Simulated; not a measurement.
# OCH2, LC-ωPBE: a self-consistent calculation at fixed positions

Program: an electronic-structure code (development build), plane waves with its own PAW datasets. The system is an isolated atom, molecule or cluster in a periodic box.

## Input

Lengths are in Å, energies in eV and positions fractional. Keys for the starting density, mixing and convergence are left out.

```yaml
crystal:
  lattice:
    - [9.396992, 0.0, 0.0]
    - [0.0, 9.467942, 0.0]
    - [0.0, 0.0, 9.863422]
  atoms:
    - { symbol: O, position: [0.523373915, 0.548013239, 0.410479867] }
    - { symbol: C, position: [0.504126802, 0.514179328, 0.527170638] }
    - { symbol: H, position: [0.569145529, 0.427625773, 0.569193559] }
    - { symbol: H, position: [0.430854471, 0.572374227, 0.589520133] }
kpoints:
  mp_grid: { grid: [1, 1, 1], shift: [0, 0, 0] }
magnetization:
  spin_polarized: false
scf:
  occupations: { method: fixed }
hamiltonian:
  pseudopotentials: { kind: paw }
  xc: lc_wpbe
basis:
  ecutwfc: 420
```

## Result

- Free energy: -850.3873 eV per cell, -212.5968 eV per atom (its zero depends on the PAW datasets)
- Valence electrons: 12
- k-points at the start of the run: 1
- Spin: not polarised

Electrons near each atom are the smooth valence density's integral over a sphere (radii in Å: O 0.95, C 1.06, H 0.66). The spheres may overlap, only waves up to 11 Å⁻¹ are summed, and the values aren't ionic charges.

| Atom | Electrons |
|---|---|
| O 1 | 5.94 |
| C 2 | 5.08 |
| H 3 | 0.87 |
| H 4 | 0.90 |

Long-wave Fourier components of the smooth valence density, as its integral over the cell times exp(-iG·r), in electrons:

| h k l | d, Å | Re | Im |
|---|---|---|---|
| 0 0 1 | 9.863 | -10.3 | -1.82 |
| 0 1 0 | 9.468 | -11.0 | 2.13 |
| 1 0 0 | 9.397 | -11.2 | 0.99 |
| 0 1 1 | 6.830 | 10.3 | -0.07 |
| 0 1 -1 | 6.830 | 8.58 | -3.44 |
| 1 0 1 | 6.804 | 10.1 | 0.95 |
| 1 0 -1 | 6.804 | 9.14 | -2.62 |
| 1 1 0 | 6.670 | 10.4 | -2.95 |
| 1 -1 0 | 6.670 | 10.3 | 1.11 |
| 1 1 1 | 5.525 | -10.2 | 1.05 |
| 1 1 -1 | 5.525 | -7.64 | 3.84 |
| 1 -1 1 | 5.525 | -8.44 | -2.82 |
| 1 -1 -1 | 5.525 | -9.17 | 1.03 |
| 0 0 2 | 4.932 | 6.08 | 2.61 |

This state isn't known to be the ground state.
